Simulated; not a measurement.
# Tl3AsS3, PBEsol: a self-consistent calculation at fixed positions

Program: an electronic-structure code (development build), plane waves with its own PAW datasets. The cell is strained, with displaced atoms. It was generated, and needn't be a real material.

## Input

Lengths are in Å, energies in eV and positions fractional. Keys for the starting density, mixing and convergence are left out.

```yaml
crystal:
  lattice:
    - [6.035103, 0.086491, -0.04923]
    - [-1.567137, 6.031976, 0.010226]
    - [-1.725515, -2.305858, 5.159633]
  atoms:
    - { symbol: Tl, position: [0.978509, 0.983916, 0.588443] }
    - { symbol: Tl, position: [0.637622, 0.012119, 0.978576] }
    - { symbol: Tl, position: [0.990543, 0.580057, 0.971158] }
    - { symbol: As, position: [0.501498, 0.481005, 0.465596] }
    - { symbol: S, position: [0.421013, 0.405089, 0.066021] }
    - { symbol: S, position: [0.086301, 0.405409, 0.410746] }
    - { symbol: S, position: [0.462393, 0.082713, 0.435791] }
kpoints:
  mp_grid: { grid: [4, 3, 4], shift: [0.5, 0.0, 0.5] }
magnetization:
  spin_polarized: false
scf:
  occupations: { method: fermi_dirac }
  lower_state_search: "off"
hamiltonian:
  pseudopotentials: { kind: paw }
  xc: pbesol
basis:
  ecutwfc: 420
```

## Result

- Free energy: -41356.1770 eV per cell, -5908.0253 eV per atom (its zero depends on the PAW datasets)
- Energy extrapolated to zero smearing: -41356.1761 eV per cell
- Valence electrons: 72
- k-points at the start of the run: 24
- Spin: not polarised

Electrons near each atom are the smooth valence density's integral over a sphere (radii in Å: Tl 1.40, As 1.40, S 1.32). The spheres may overlap, only waves up to 11 Å⁻¹ are summed, and the values aren't ionic charges.

| Atom | Electrons |
|---|---|
| Tl 1 | 11.15 |
| Tl 2 | 11.18 |
| Tl 3 | 11.16 |
| As 4 | 14.16 |
| S 5 | 5.35 |
| S 6 | 5.21 |
| S 7 | 5.17 |

Long-wave Fourier components of the smooth valence density, as its integral over the cell times exp(-iG·r), in electrons:

| h k l | d, Å | Re | Im |
|---|---|---|---|
| 0 1 0 | 5.534 | -4.93 | -3.91 |
| 1 0 0 | 5.356 | -3.68 | 4.26 |
| 0 0 1 | 5.144 | -4.91 | -0.24 |
| 0 1 -1 | 4.882 | 6.04 | -3.10 |
| 1 -1 0 | 4.823 | 6.22 | 1.00 |
| 1 0 -1 | 4.816 | 8.65 | -2.22 |
| 1 1 -1 | 3.732 | -21.7 | 7.04 |
| 1 -1 -1 | 3.541 | -23.4 | 1.55 |
| 1 -1 1 | 3.496 | -22.9 | 2.08 |
| 1 1 0 | 3.296 | 1.82 | 15.6 |
| 0 1 1 | 3.179 | -1.13 | 11.7 |
| 1 0 1 | 3.128 | 1.50 | 12.9 |
| 0 2 -1 | 2.996 | -8.27 | -9.55 |
| 1 -2 0 | 2.930 | -7.68 | 8.97 |

This state isn't known to be the ground state.
